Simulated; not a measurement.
# Pb2Ni2F12, PBE +U: a self-consistent calculation at fixed positions

Program: an electronic-structure code (development build), plane waves with its own PAW datasets. The cell matches entry 1527520 of the Crystallography Open Database, at 1.015 times its volume per atom.

## Input

Lengths are in Å, energies in eV and positions fractional. Keys for the starting density, mixing and convergence are left out.

```yaml
crystal:
  lattice:
    - [0.0, 3.02281882, 9.37932043]
    - [5.23566691, 0.0, 0.0]
    - [0.0, -3.02280877, 4.68966021]
  atoms:
    - { symbol: Pb, position: [0.0, 0.5, 0.5], spin: 0.0 }
    - { symbol: Pb, position: [0.5, 0.0, 0.5], spin: 0.0 }
    - { symbol: Ni, position: [0.0, 0.0, 0.0], spin: 2.0 }
    - { symbol: Ni, position: [0.5, 0.5, 0.0], spin: -2.0 }
    - { symbol: F, position: [0.429, 0.81, 0.902], spin: 0.0 }
    - { symbol: F, position: [0.929, 0.31, 0.902], spin: 0.0 }
    - { symbol: F, position: [0.0705, 0.8315, 0.619], spin: 0.0 }
    - { symbol: F, position: [0.5705, 0.3315, 0.619], spin: 0.0 }
    - { symbol: F, position: [0.2605, 0.3585, 0.239], spin: 0.0 }
    - { symbol: F, position: [0.7605, 0.8585, 0.239], spin: 0.0 }
    - { symbol: F, position: [0.071, 0.69, 0.098], spin: 0.0 }
    - { symbol: F, position: [0.571, 0.19, 0.098], spin: 0.0 }
    - { symbol: F, position: [0.4295, 0.6685, 0.381], spin: 0.0 }
    - { symbol: F, position: [0.9295, 0.1685, 0.381], spin: 0.0 }
    - { symbol: F, position: [0.2395, 0.1415, 0.761], spin: 0.0 }
    - { symbol: F, position: [0.7395, 0.6415, 0.761], spin: 0.0 }
kpoints:
  mp_grid: { grid: [3, 4, 4], shift: [0.5, 0.0, 0.5] }
magnetization:
  spin_polarized: true
scf:
  occupations: { method: fermi_dirac, width: 0.1011 }
hamiltonian:
  pseudopotentials: { kind: paw }
  xc: pbe
  hubbard:
    projectors: all-electron-ortho-atomic
    sites: [{ species: Ni, l: d, u_eff: 2.35 }]
basis:
  ecutwfc: 420
```

## Result

- Free energy: -45187.7770 eV per cell, -2824.2361 eV per atom (its zero depends on the PAW datasets)
- Energy extrapolated to zero smearing: -45187.7761 eV per cell
- Valence electrons: 148
- k-points at the start of the run: 24
- Spin: collinear
- Total spin moment of the cell: about 0.0 μB

Electrons near each atom are the smooth valence density's integral over a sphere (radii in Å: Pb 1.40, Ni 1.38, F 0.96). The spheres may overlap, only waves up to 11 Å⁻¹ are summed, and the values aren't ionic charges. The spin moments are the program's own, from other spheres that don't overlap.

| Atom | Electrons | Spin moment, μB |
|---|---|---|
| Pb 1 | 12.03 | 0.00 |
| Pb 2 | 12.03 | 0.00 |
| Ni 3 | 17.73 | 1.65 |
| Ni 4 | 17.73 | -1.65 |
| F 5 | 6.69 | -0.03 |
| F 6 | 6.69 | 0.03 |
| F 7 | 6.69 | 0.03 |
| F 8 | 6.69 | -0.03 |
| F 9 | 6.69 | -0.02 |
| F 10 | 6.69 | 0.02 |
| F 11 | 6.69 | 0.03 |
| F 12 | 6.69 | -0.03 |
| F 13 | 6.69 | -0.03 |
| F 14 | 6.69 | 0.03 |
| F 15 | 6.69 | 0.02 |
| F 16 | 6.69 | -0.02 |

Long-wave Fourier components of the smooth valence density, as its integral over the cell times exp(-iG·r), in electrons:

| h k l | d, Å | Re | Im |
|---|---|---|---|
| 2 0 1 | 4.690 | 15.6 | 0.00 |
| 1 1 0 | 4.316 | 14.8 | 0.00 |
| 1 -1 0 | 4.316 | 14.8 | 0.00 |
| 0 0 1 | 4.316 | 14.8 | 0.00 |
| 2 0 0 | 3.811 | 53.5 | 0.00 |
| 1 1 1 | 3.811 | 53.5 | 0.00 |
| 1 -1 1 | 3.811 | 53.5 | 0.00 |
| 3 1 1 | 2.779 | 34.2 | 0.00 |
| 3 -1 1 | 2.779 | 34.2 | 0.00 |
| 2 0 2 | 2.779 | 34.2 | 0.00 |
| 0 2 0 | 2.618 | 8.67 | 0.00 |
| 1 1 -1 | 2.618 | 8.67 | 0.00 |
| 1 -1 -1 | 2.618 | 8.67 | 0.00 |
| 4 0 1 | 2.391 | 10.0 | 0.00 |

This state isn't known to be the ground state.
